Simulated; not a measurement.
# Fe2Nb2O8, r2SCAN: a self-consistent calculation at fixed positions

Program: an electronic-structure code (development build), plane waves with its own PAW datasets. The cell matches entry 2002235 of the Crystallography Open Database, at 1.024 times its volume per atom.

## Input

Lengths are in Å, energies in eV and positions fractional. Keys for the starting density, mixing and convergence are left out.

```yaml
crystal:
  lattice:
    - [5.03127986, 0.0, 0.0]
    - [0.0, 5.65111902, 0.0]
    - [-0.00489824, 0.0, 4.67348652]
  atoms:
    - { symbol: Fe, position: [0.25, 0.6687, 0.5] }
    - { symbol: Fe, position: [0.75, 0.3313, 0.5] }
    - { symbol: Nb, position: [0.25, 0.1824, 0.0] }
    - { symbol: Nb, position: [0.75, 0.8176, 0.0] }
    - { symbol: O, position: [0.919, 0.116, 0.767] }
    - { symbol: O, position: [0.581, 0.116, 0.233] }
    - { symbol: O, position: [0.081, 0.884, 0.233] }
    - { symbol: O, position: [0.419, 0.884, 0.767] }
    - { symbol: O, position: [0.418, 0.384, 0.738] }
    - { symbol: O, position: [0.082, 0.384, 0.262] }
    - { symbol: O, position: [0.582, 0.616, 0.262] }
    - { symbol: O, position: [0.918, 0.616, 0.738] }
kpoints:
  mp_grid: { grid: [4, 3, 4], shift: [0.0, 0.0, 0.0] }
magnetization:
  spin_polarized: false
scf:
  occupations: { method: fermi_dirac }
  lower_state_search: "off"
hamiltonian:
  pseudopotentials: { kind: paw }
  xc: r2scan
total_charge: -2
basis:
  ecutwfc: 500
```

## Result

- Free energy: -22630.1574 eV per cell, -1885.8464 eV per atom (its zero depends on the PAW datasets)
- Energy extrapolated to zero smearing: -22630.1459 eV per cell
- Valence electrons: 108
- k-points at the start of the run: 20
- Spin: not polarised

Electrons near each atom are the smooth valence density's integral over a sphere (radii in Å: Fe 1.40, Nb 1.40, O 0.95). The spheres may overlap, only waves up to 11 Å⁻¹ are summed, and the values aren't ionic charges.

| Atom | Electrons |
|---|---|
| Fe 1 | 16.17 |
| Fe 2 | 16.17 |
| Nb 3 | 12.13 |
| Nb 4 | 12.13 |
| O 5 | 5.82 |
| O 6 | 5.82 |
| O 7 | 5.82 |
| O 8 | 5.82 |
| O 9 | 5.81 |
| O 10 | 5.81 |
| O 11 | 5.81 |
| O 12 | 5.81 |

Long-wave Fourier components of the smooth valence density, as its integral over the cell times exp(-iG·r), in electrons:

| h k l | d, Å | Re | Im |
|---|---|---|---|
| 0 1 0 | 5.651 | -5.36 | 0.00 |
| 0 0 1 | 4.673 | -7.79 | 0.00 |
| 1 1 0 | 3.758 | 7.21 | 0.00 |
| 1 -1 0 | 3.758 | -7.21 | 0.00 |
| 0 1 1 | 3.602 | 21.2 | 0.00 |
| 0 1 -1 | 3.602 | 21.2 | 0.00 |
| 1 1 -1 | 2.930 | -30.3 | 0.00 |
| 1 -1 -1 | 2.930 | 30.3 | 0.00 |
| 1 1 1 | 2.927 | -30.3 | 0.00 |
| 1 -1 1 | 2.927 | 30.3 | 0.00 |
| 0 2 0 | 2.826 | -15.9 | 0.00 |
| 2 0 0 | 2.516 | -14.8 | 0.00 |
| 1 2 0 | 2.464 | -9.97 | 0.00 |
| 1 -2 0 | 2.464 | 9.97 | 0.00 |

This state isn't known to be the ground state.
